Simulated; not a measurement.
# Hg12Si4O14, PBEsol: a self-consistent calculation at fixed positions

Program: an electronic-structure code (development build), plane waves with its own PAW datasets. The cell is strained, with displaced atoms. It was generated, and needn't be a real material.

## Input

Lengths are in Å, energies in eV and positions fractional. Keys for the starting density, mixing and convergence are left out.

```yaml
crystal:
  lattice:
    - [5.71212, 3.682265, -0.032995]
    - [2.366493, -7.639487, -5.496776]
    - [-3.597051, 3.792239, -5.336374]
  atoms:
    - { symbol: Hg, position: [0.64687, 0.532804, 0.420642] }
    - { symbol: Hg, position: [0.147382, 0.032027, 0.918999] }
    - { symbol: Hg, position: [0.857972, 0.966647, 0.083909] }
    - { symbol: Hg, position: [0.354167, 0.467651, 0.583906] }
    - { symbol: Hg, position: [0.507339, 0.148442, 0.275364] }
    - { symbol: Hg, position: [0.004244, 0.645693, 0.772828] }
    - { symbol: Hg, position: [0.237099, 0.111811, 0.466972] }
    - { symbol: Hg, position: [0.738142, 0.609113, 0.967366] }
    - { symbol: Hg, position: [0.991963, 0.354813, 0.222926] }
    - { symbol: Hg, position: [0.495983, 0.854184, 0.725163] }
    - { symbol: Hg, position: [0.261198, 0.389665, 0.031178] }
    - { symbol: Hg, position: [0.76394, 0.889798, 0.53363] }
    - { symbol: Si, position: [0.425135, 0.775409, 0.123725] }
    - { symbol: Si, position: [0.921366, 0.271119, 0.622626] }
    - { symbol: Si, position: [0.07559, 0.728877, 0.377154] }
    - { symbol: Si, position: [0.579103, 0.22534, 0.873466] }
    - { symbol: O, position: [0.894815, 0.595162, 0.28708] }
    - { symbol: O, position: [0.397948, 0.094544, 0.790832] }
    - { symbol: O, position: [0.602249, 0.905918, 0.21022] }
    - { symbol: O, position: [0.101712, 0.403378, 0.711233] }
    - { symbol: O, position: [0.686845, 0.208463, 0.064818] }
    - { symbol: O, position: [0.186831, 0.702796, 0.563877] }
    - { symbol: O, position: [0.481645, 0.623025, 0.107688] }
    - { symbol: O, position: [0.981465, 0.124971, 0.600013] }
    - { symbol: O, position: [0.811008, 0.292879, 0.433819] }
    - { symbol: O, position: [0.310156, 0.790168, 0.935502] }
    - { symbol: O, position: [0.021007, 0.877753, 0.3958] }
    - { symbol: O, position: [0.518987, 0.374527, 0.902309] }
    - { symbol: O, position: [0.246454, 0.749823, 0.249444] }
    - { symbol: O, position: [0.75201, 0.251957, 0.754009] }
kpoints:
  mp_grid: { grid: [3, 2, 3], shift: [0.0, 0.5, 0.0] }
magnetization:
  spin_polarized: false
scf:
  occupations: { method: fermi_dirac, width: 0.0506 }
  lower_state_search: "off"
hamiltonian:
  pseudopotentials: { kind: paw }
  xc: pbesol
basis:
  ecutwfc: 420
```

## Result

- Free energy: -174354.7987 eV per cell, -5811.8266 eV per atom (its zero depends on the PAW datasets)
- Energy extrapolated to zero smearing: -174354.7987 eV per cell
- Valence electrons: 340
- k-points at the start of the run: 9
- Spin: not polarised

Electrons near each atom are the smooth valence density's integral over a sphere (radii in Å: Hg 1.40, Si 1.40, O 0.95). The spheres may overlap, only waves up to 11 Å⁻¹ are summed, and the values aren't ionic charges.

| Atom | Electrons |
|---|---|
| Hg 1 | 18.68 |
| Hg 2 | 18.69 |
| Hg 3 | 18.68 |
| Hg 4 | 18.68 |
| Hg 5 | 18.68 |
| Hg 6 | 18.69 |
| Hg 7 | 18.69 |
| Hg 8 | 18.68 |
| Hg 9 | 18.68 |
| Hg 10 | 18.66 |
| Hg 11 | 18.69 |
| Hg 12 | 18.68 |
| Si 13 | 8.11 |
| Si 14 | 8.25 |
| Si 15 | 8.19 |
| Si 16 | 8.40 |
| O 17 | 5.81 |
| O 18 | 5.84 |
| O 19 | 5.84 |
| O 20 | 5.83 |
| O 21 | 5.84 |
| O 22 | 5.82 |
| O 23 | 5.79 |
| O 24 | 5.84 |
| O 25 | 5.83 |
| O 26 | 5.83 |
| O 27 | 5.83 |
| O 28 | 5.82 |
| O 29 | 6.00 |
| O 30 | 6.04 |

Long-wave Fourier components of the smooth valence density, as the integral over the cell of the density times exp(-iG·r), in electrons:

| h k l | d, Å | Re | Im |
|---|---|---|---|
| 0 1 0 | 9.370 | -0.67 | -0.43 |
| 0 0 1 | 7.332 | 0.21 | -0.03 |
| 1 0 0 | 6.551 | 0.86 | 0.61 |
| 0 1 -1 | 6.228 | 23.8 | 0.12 |
| 1 -1 0 | 6.087 | 24.2 | -1.05 |
| 0 1 1 | 5.407 | -25.8 | -0.89 |
| 1 0 -1 | 5.313 | -13.8 | -0.06 |
| 1 1 0 | 4.857 | -20.6 | -0.01 |
| 1 -1 -1 | 4.804 | 0.14 | -0.58 |
| 0 2 0 | 4.685 | 24.4 | 0.15 |
| 1 -1 1 | 4.571 | -1.29 | -0.43 |
| 1 0 1 | 4.546 | 24.5 | -0.84 |
| 1 1 -1 | 4.458 | 0.11 | 0.81 |
| 1 -2 0 | 4.325 | 1.04 | -0.46 |

This state isn't known to be the ground state.
